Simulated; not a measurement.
# Te2Si2Sr, PBE: a self-consistent calculation at fixed positions

Program: an electronic-structure code (development build), plane waves with its own PAW datasets. The cell is a known structure type with other elements put in, at an estimated volume. It was generated, and needn't be a real material.

## Input

Lengths are in Å, energies in eV and positions fractional. Keys for the starting density, mixing and convergence are left out.

```yaml
crystal:
  lattice:
    - [0.0, 4.751132, 0.0]
    - [4.751132, 0.0, 0.0]
    - [2.375566, 2.375566, -5.561188]
  atoms:
    - { symbol: Te, position: [0.75, 0.25, 0.5] }
    - { symbol: Te, position: [0.25, 0.75, 0.5] }
    - { symbol: Si, position: [0.375, 0.375, 0.25] }
    - { symbol: Si, position: [0.625, 0.625, 0.75] }
    - { symbol: Sr, position: [0.0, 0.0, 0.0] }
kpoints:
  mp_grid: { grid: [4, 4, 3], shift: [0.0, 0.0, 0.5] }
magnetization:
  spin_polarized: false
scf:
  occupations: { method: gaussian, width: 0.0288 }
  lower_state_search: "off"
hamiltonian:
  pseudopotentials: { kind: paw }
  xc: pbe
basis:
  ecutwfc: 420
```

## Result

- Free energy: -18774.9931 eV per cell, -3754.9986 eV per atom (its zero depends on the PAW datasets)
- Energy extrapolated to zero smearing: -18774.9927 eV per cell
- Valence electrons: 50
- k-points at the start of the run: 17
- Spin: not polarised

Electrons near each atom are the smooth valence density's integral over a sphere (radii in Å: Te 1.40, Si 1.40, Sr 1.40). The spheres may overlap, only waves up to 11 Å⁻¹ are summed, and the values aren't ionic charges.

| Atom | Electrons |
|---|---|
| Te 1 | 14.19 |
| Te 2 | 14.19 |
| Si 3 | 3.18 |
| Si 4 | 3.18 |
| Sr 5 | 7.99 |

Long-wave Fourier components of the smooth valence density, as its integral over the cell times exp(-iG·r), in electrons:

| h k l | d, Å | Re | Im |
|---|---|---|---|
| 0 0 1 | 5.561 | -19.3 | 0.00 |
| 0 1 0 | 4.369 | 3.37 | 0.00 |
| 0 1 1 | 4.369 | 3.38 | 0.00 |
| 1 0 0 | 4.369 | 3.37 | 0.00 |
| 1 0 1 | 4.369 | 3.38 | 0.00 |
| 1 1 1 | 3.360 | -12.5 | 0.00 |
| 1 -1 0 | 3.360 | -12.5 | 0.00 |
| 0 1 2 | 2.923 | 5.77 | 0.00 |
| 0 1 -1 | 2.923 | 5.76 | 0.00 |
| 1 0 2 | 2.923 | 5.77 | 0.00 |
| 1 0 -1 | 2.923 | 5.76 | 0.00 |
| 1 1 0 | 2.876 | 22.4 | 0.00 |
| 1 1 2 | 2.876 | 22.4 | 0.00 |
| 1 -1 1 | 2.876 | 22.4 | 0.00 |

This state isn't known to be the ground state.
